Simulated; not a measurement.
# Co2O4, r2SCAN +U: a self-consistent calculation at fixed positions

Program: an electronic-structure code (development build), plane waves with its own PAW datasets. The cell is a known structure type with other elements put in, at an estimated volume. It was generated, and needn't be a real material.

## Input

Lengths are in Å, energies in eV and positions fractional. Keys for the starting density, mixing and convergence are left out.

```yaml
crystal:
  lattice:
    - [4.37993865, 0.0, 0.0]
    - [0.0, 4.37993865, 0.0]
    - [0.0, 0.0, 2.87916002]
  atoms:
    - { symbol: Co, position: [0.0, 0.0, 0.0], spin: 5.0 }
    - { symbol: Co, position: [0.5, 0.5, 0.5], spin: 5.0 }
    - { symbol: O, position: [0.304, 0.304, 0.0] }
    - { symbol: O, position: [0.696, 0.696, 0.0] }
    - { symbol: O, position: [0.804, 0.196, 0.5] }
    - { symbol: O, position: [0.196, 0.804, 0.5] }
kpoints:
  mp_grid: { grid: [4, 4, 6], shift: [0.0, 0.0, 0.0] }
magnetization:
  spin_polarized: true
scf:
  occupations: { method: fermi_dirac }
hamiltonian:
  pseudopotentials: { kind: paw }
  xc: r2scan
  hubbard:
    projectors: all-electron-ortho-atomic
    sites: [{ species: Co, l: d, u_eff: 2.13 }]
basis:
  ecutwfc: 500
```

## Result

- Free energy: -12530.6129 eV per cell, -2088.4355 eV per atom (its zero depends on the PAW datasets)
- Energy extrapolated to zero smearing: -12530.5824 eV per cell
- Valence electrons: 58
- k-points at the start of the run: 24
- Spin: collinear
- Total spin moment of the cell: about 2.0 μB

Electrons near each atom are the smooth valence density's integral over a sphere (radii in Å: Co 1.39, O 0.95). The spheres may overlap, only waves up to 11 Å⁻¹ are summed, and the values aren't ionic charges. The spin moments are the program's own, from other spheres that don't overlap.

| Atom | Electrons | Spin moment, μB |
|---|---|---|
| Co 1 | 17.94 | 0.37 |
| Co 2 | 17.94 | 0.37 |
| O 3 | 5.66 | 0.29 |
| O 4 | 5.66 | 0.29 |
| O 5 | 5.66 | 0.29 |
| O 6 | 5.66 | 0.29 |

Long-wave Fourier components of the smooth valence density, as the integral over the cell of the density times exp(-iG·r), in electrons:

| h k l | d, Å | Re | Im |
|---|---|---|---|
| 1 1 0 | 3.097 | 27.0 | 0.00 |
| 1 -1 0 | 3.097 | 27.0 | 0.00 |
| 0 1 1 | 2.406 | 16.9 | 0.00 |
| 0 1 -1 | 2.406 | 16.9 | 0.00 |
| 1 0 1 | 2.406 | 16.9 | 0.00 |
| 1 0 -1 | 2.406 | 16.9 | 0.00 |
| 0 2 0 | 2.190 | 10.1 | 0.00 |
| 2 0 0 | 2.190 | 10.1 | 0.00 |
| 1 1 1 | 2.109 | -11.4 | 0.00 |
| 1 1 -1 | 2.109 | -11.4 | 0.00 |
| 1 -1 1 | 2.109 | 11.4 | 0.00 |
| 1 -1 -1 | 2.109 | 11.4 | 0.00 |
| 1 2 0 | 1.959 | 6.92 | 0.00 |
| 1 -2 0 | 1.959 | -6.92 | 0.00 |

This state isn't known to be the ground state.
